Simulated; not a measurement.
# S4SnCdCu2, PBE: a self-consistent calculation at fixed positions

Program: an electronic-structure code (development build), plane waves with its own PAW datasets. The cell is a slab in vacuum. It was generated, and needn't be a real material.

## Input

Lengths are in Å, energies in eV and positions fractional. Keys for the starting density, mixing and convergence are left out.

```yaml
crystal:
  lattice:
    - [6.850626, 0.0, 0.0]
    - [-2.326416, 5.212874, 0.0]
    - [0.0, 0.0, 21.63546247]
  atoms:
    - { symbol: S, position: [0.412636, 0.463635, 0.44999203] }
    - { symbol: S, position: [0.74181, 0.144421, 0.39287351] }
    - { symbol: S, position: [0.646763, 0.094773, 0.5611625] }
    - { symbol: S, position: [0.978334, 0.725968, 0.50755965] }
    - { symbol: Sn, position: [0.292554, 0.646601, 0.53637387] }
    - { symbol: Cd, position: [0.071308, 0.034949, 0.41644357] }
    - { symbol: Cu, position: [0.689022, 0.30118, 0.46834976] }
    - { symbol: Cu, position: [0.905775, 0.957683, 0.60712649] }
kpoints:
  mp_grid: { grid: [3, 4, 1], shift: [0.5, 0.5, 0.0] }
magnetization:
  spin_polarized: false
scf:
  occupations: { method: fermi_dirac, width: 0.1276 }
  lower_state_search: "off"
hamiltonian:
  pseudopotentials: { kind: paw }
  xc: pbe
efield:
  axis: 3
  dipole_correction: true
  amplitude: 0.299
basis:
  ecutwfc: 420
```

## Result

- Free energy: -31135.4841 eV per cell, -3891.9355 eV per atom (its zero depends on the PAW datasets)
- Energy extrapolated to zero smearing: -31135.3055 eV per cell
- Valence electrons: 96
- k-points at the start of the run: 6
- Spin: not polarised

Electrons near each atom are the smooth valence density's integral over a sphere (radii in Å: S 1.32, Sn 1.40, Cd 1.40, Cu 1.40). The spheres may overlap, only waves up to 11 Å⁻¹ are summed, and the values aren't ionic charges.

| Atom | Electrons |
|---|---|
| S 1 | 5.23 |
| S 2 | 5.40 |
| S 3 | 5.17 |
| S 4 | 5.27 |
| Sn 5 | 12.15 |
| Cd 6 | 18.59 |
| Cu 7 | 18.86 |
| Cu 8 | 17.98 |

Long-wave Fourier components of the smooth valence density, as its integral over the cell times exp(-iG·r), in electrons:

| h k l | d, Å | Re | Im |
|---|---|---|---|
| 0 0 1 | 21.636 | -85.5 | -1.91 |
| 0 0 2 | 10.818 | 58.2 | 4.44 |
| 0 0 3 | 7.212 | -24.7 | -7.83 |
| 1 0 0 | 6.256 | 18.2 | 14.2 |
| 1 0 1 | 6.010 | -16.8 | -9.53 |
| 1 0 -1 | 6.010 | -10.3 | -13.9 |
| 1 0 2 | 5.415 | 5.96 | 3.09 |
| 1 0 -2 | 5.415 | -2.59 | 8.29 |
| 0 0 4 | 5.409 | -3.29 | 11.6 |
| 0 1 0 | 5.213 | 22.4 | -9.41 |
| 1 -1 0 | 5.174 | 9.05 | 0.62 |
| 0 1 1 | 5.068 | -27.8 | 11.2 |
| 0 1 -1 | 5.068 | -4.52 | 6.22 |
| 1 -1 1 | 5.032 | -12.4 | 3.07 |

This state isn't known to be the ground state.
